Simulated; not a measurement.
# V2O2, r2SCAN: a self-consistent calculation at fixed positions

Program: an electronic-structure code (development build), plane waves with its own PAW datasets. The cell is a known structure type with other elements put in, at an estimated volume. It was generated, and needn't be a real material.

## Input

Lengths are in Å, energies in eV and positions fractional. Keys for the starting density, mixing and convergence are left out.

```yaml
crystal:
  lattice:
    - [4.43468879, 2.2173444, 2.2173444]
    - [2.2173444, 4.43468879, 2.2173444]
    - [2.2173444, 2.2173444, 4.43468879]
  atoms:
    - { symbol: V, position: [0.0, 0.0, 0.0], spin: 3.0 }
    - { symbol: V, position: [0.5, 0.5, 0.5], spin: -3.0 }
    - { symbol: O, position: [0.25, 0.25, 0.25] }
    - { symbol: O, position: [0.75, 0.75, 0.75] }
kpoints:
  mp_grid: { grid: [7, 7, 7], shift: [0.5, 0.5, 0.5] }
magnetization:
  spin_polarized: true
scf:
  occupations: { method: fermi_dirac, width: 0.0176 }
hamiltonian:
  pseudopotentials: { kind: paw }
  xc: r2scan
basis:
  ecutwfc: 500
```

## Result

- Free energy: -6974.5954 eV per cell, -1743.6488 eV per atom (its zero depends on the PAW datasets)
- Energy extrapolated to zero smearing: -6974.5954 eV per cell
- Valence electrons: 38
- k-points at the start of the run: 44
- Spin: collinear
- Total spin moment of the cell: about 0.0 μB

Electrons near each atom are the smooth valence density's integral over a sphere (radii in Å: V 1.40, O 0.95). The spheres may overlap, only waves up to 11 Å⁻¹ are summed, and the values aren't ionic charges. The spin moments are the program's own, from other spheres that don't overlap.

| Atom | Electrons | Spin moment, μB |
|---|---|---|
| V 1 | 12.14 | 2.25 |
| V 2 | 12.14 | -2.25 |
| O 3 | 5.73 | 0.00 |
| O 4 | 5.73 | 0.00 |

Long-wave Fourier components of the smooth valence density, as its integral over the cell times exp(-iG·r), in electrons:

| h k l | d, Å | Re | Im |
|---|---|---|---|
| 2 2 2 | 2.560 | 6.92 | 0.00 |
| 0 1 1 | 2.560 | 6.90 | 0.00 |
| 1 0 1 | 2.560 | 6.90 | 0.00 |
| 1 1 0 | 2.560 | 6.90 | 0.00 |
| 1 1 2 | 2.217 | 19.9 | 0.00 |
| 2 1 1 | 2.217 | 19.9 | 0.00 |
| 1 2 1 | 2.217 | 19.9 | 0.00 |
| 2 3 3 | 1.568 | 12.2 | 0.00 |
| 3 2 3 | 1.568 | 12.2 | 0.00 |
| 3 3 2 | 1.568 | 12.2 | 0.00 |
| 0 1 -1 | 1.568 | 12.2 | 0.00 |
| 1 0 -1 | 1.568 | 12.2 | 0.00 |
| 1 -1 0 | 1.568 | 12.2 | 0.00 |
| 4 3 3 | 1.337 | 3.32 | 0.00 |

This state isn't known to be the ground state.
